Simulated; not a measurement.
# Mn3ZnN, a composed functional: a self-consistent calculation at fixed positions

Program: an electronic-structure code (development build), plane waves with its own PAW datasets. The cell matches entry 1009051 of the Crystallography Open Database, at 1.013 times its volume per atom.

## Input

Lengths are in Å, energies in eV and positions fractional. Keys for the starting density, mixing and convergence are left out.

```yaml
crystal:
  lattice:
    - [3.91928, 0.0, 0.0]
    - [0.0, 3.91928, 0.0]
    - [0.0, 0.0, 3.91928]
  atoms:
    - { symbol: Mn, position: [0.0, 0.5, 0.5], spin: 4.5 }
    - { symbol: Mn, position: [0.5, 0.0, 0.5], spin: 4.5 }
    - { symbol: Mn, position: [0.5, 0.5, 0.0], spin: 4.5 }
    - { symbol: Zn, position: [0.0, 0.0, 0.0], spin: 0.0 }
    - { symbol: "N", position: [0.5, 0.5, 0.5], spin: 0.0 }
kpoints:
  mp_grid: { grid: [5, 5, 5], shift: [0, 0, 0] }
magnetization:
  spin_polarized: true
scf:
  occupations: { method: fermi_dirac, width: 0.0184 }
hamiltonian:
  pseudopotentials: { kind: paw }
  xc:
    exchange: pbe
    correlation: pbe
    exx: { coeff: 0.488, omega: 0.313 }
basis:
  ecutwfc: 420
```

## Result

- Free energy: -15397.4869 eV per cell, -3079.4974 eV per atom (its zero depends on the PAW datasets)
- Energy extrapolated to zero smearing: -15397.4869 eV per cell
- Valence electrons: 62
- k-points at the start of the run: 10
- Spin: collinear
- Total spin moment of the cell: about 3.9 μB

Electrons near each atom are the smooth valence density's integral over a sphere (radii in Å: Mn 1.40, Zn 1.40, N 1.02). The spheres may overlap, only waves up to 11 Å⁻¹ are summed, and the values aren't ionic charges. The spin moments are the program's own, from other spheres that don't overlap.

| Atom | Electrons | Spin moment, μB |
|---|---|---|
| Mn 1 | 14.77 | 3.67 |
| Mn 2 | 14.77 | 3.67 |
| Mn 3 | 14.79 | -3.67 |
| Zn 4 | 11.53 | -0.12 |
| N 5 | 5.31 | -0.05 |

Long-wave Fourier components of the smooth valence density, as its integral over the cell times exp(-iG·r), in electrons:

| h k l | d, Å | Re | Im |
|---|---|---|---|
| 0 0 1 | 3.919 | -6.15 | 0.00 |
| 0 1 0 | 3.919 | -6.21 | 0.00 |
| 1 0 0 | 3.919 | -6.21 | 0.00 |
| 0 1 1 | 2.771 | 1.48 | 0.00 |
| 0 1 -1 | 2.771 | 1.48 | 0.00 |
| 1 0 1 | 2.771 | 1.48 | 0.00 |
| 1 0 -1 | 2.771 | 1.48 | 0.00 |
| 1 1 0 | 2.771 | 1.46 | 0.00 |
| 1 -1 0 | 2.771 | 1.46 | 0.00 |
| 1 1 1 | 2.263 | 29.8 | 0.00 |
| 1 1 -1 | 2.263 | 29.8 | 0.00 |
| 1 -1 1 | 2.263 | 29.8 | 0.00 |
| 1 -1 -1 | 2.263 | 29.8 | 0.00 |
| 0 0 2 | 1.960 | 30.5 | 0.00 |

This state isn't known to be the ground state.
